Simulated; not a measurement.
# CoPt2Cr, PBE with spin-orbit coupling: a self-consistent calculation at fixed positions

Program: an electronic-structure code (development build), plane waves with its own PAW datasets. The cell is strained, with displaced atoms. It was generated, and needn't be a real material.

## Input

Lengths are in Å, energies in eV and positions fractional. Keys for the starting density, mixing and convergence are left out.

```yaml
crystal:
  lattice:
    - [3.924414, 0.003517, 0.004803]
    - [0.003517, 3.910521, 0.009492]
    - [0.004712, 0.009311, 3.820475]
  atoms:
    - { symbol: Co, position: [0.506989, 0.491264, 0.004495] }
    - { symbol: Pt, position: [0.937071, 0.479956, 0.515414] }
    - { symbol: Pt, position: [0.54746, 0.020692, 0.426024] }
    - { symbol: Cr, position: [0.014686, 0.061268, 0.973023] }
kpoints:
  mp_grid: { grid: [5, 5, 5], shift: [0.5, 0.5, 0.0] }
magnetization:
  noncollinear: true
  spin_orbit: true
scf:
  occupations: { method: fermi_dirac }
hamiltonian:
  pseudopotentials: { kind: paw_fr }
  xc: pbe
basis:
  ecutwfc: 420
```

## Result

- Free energy: -33618.2866 eV per cell, -8404.5716 eV per atom (its zero depends on the PAW datasets)
- Energy extrapolated to zero smearing: -33618.1631 eV per cell
- Valence electrons: 67
- k-points at the start of the run: 63
- Spin: spinor wavefunctions, with every site's spin moment under 0.01 μB

Electrons near each atom are the smooth valence density's integral over a sphere (radii in Å: Co 1.39, Pt 1.40, Cr 1.40). The spheres may overlap, only waves up to 11 Å⁻¹ are summed, and the values aren't ionic charges.

| Atom | Electrons |
|---|---|
| Co 1 | 16.79 |
| Pt 2 | 17.25 |
| Pt 3 | 17.20 |
| Cr 4 | 13.48 |

Long-wave Fourier components of the smooth valence density, as its integral over the cell times exp(-iG·r), in electrons:

| h k l | d, Å | Re | Im |
|---|---|---|---|
| 1 0 0 | 3.924 | -3.73 | 8.59 |
| 0 1 0 | 3.910 | -4.04 | -8.25 |
| 0 0 1 | 3.820 | 0.00 | -3.16 |
| 1 1 0 | 2.772 | 2.14 | -4.76 |
| 1 -1 0 | 2.768 | 0.99 | 0.42 |
| 1 0 1 | 2.741 | -2.93 | 0.31 |
| 0 1 1 | 2.739 | -2.88 | -5.20 |
| 1 0 -1 | 2.734 | -5.08 | -13.5 |
| 0 1 -1 | 2.726 | -3.05 | 2.09 |
| 1 1 1 | 2.249 | 32.1 | 1.01 |
| 1 -1 -1 | 2.243 | 30.9 | -1.61 |
| 1 -1 1 | 2.240 | 31.7 | 5.47 |
| 1 1 -1 | 2.238 | 27.2 | -5.51 |
| 2 0 0 | 1.962 | 25.0 | -1.11 |

A later search on this cell and these settings reached a state 121 meV per atom lower, so the state above isn't the ground state.
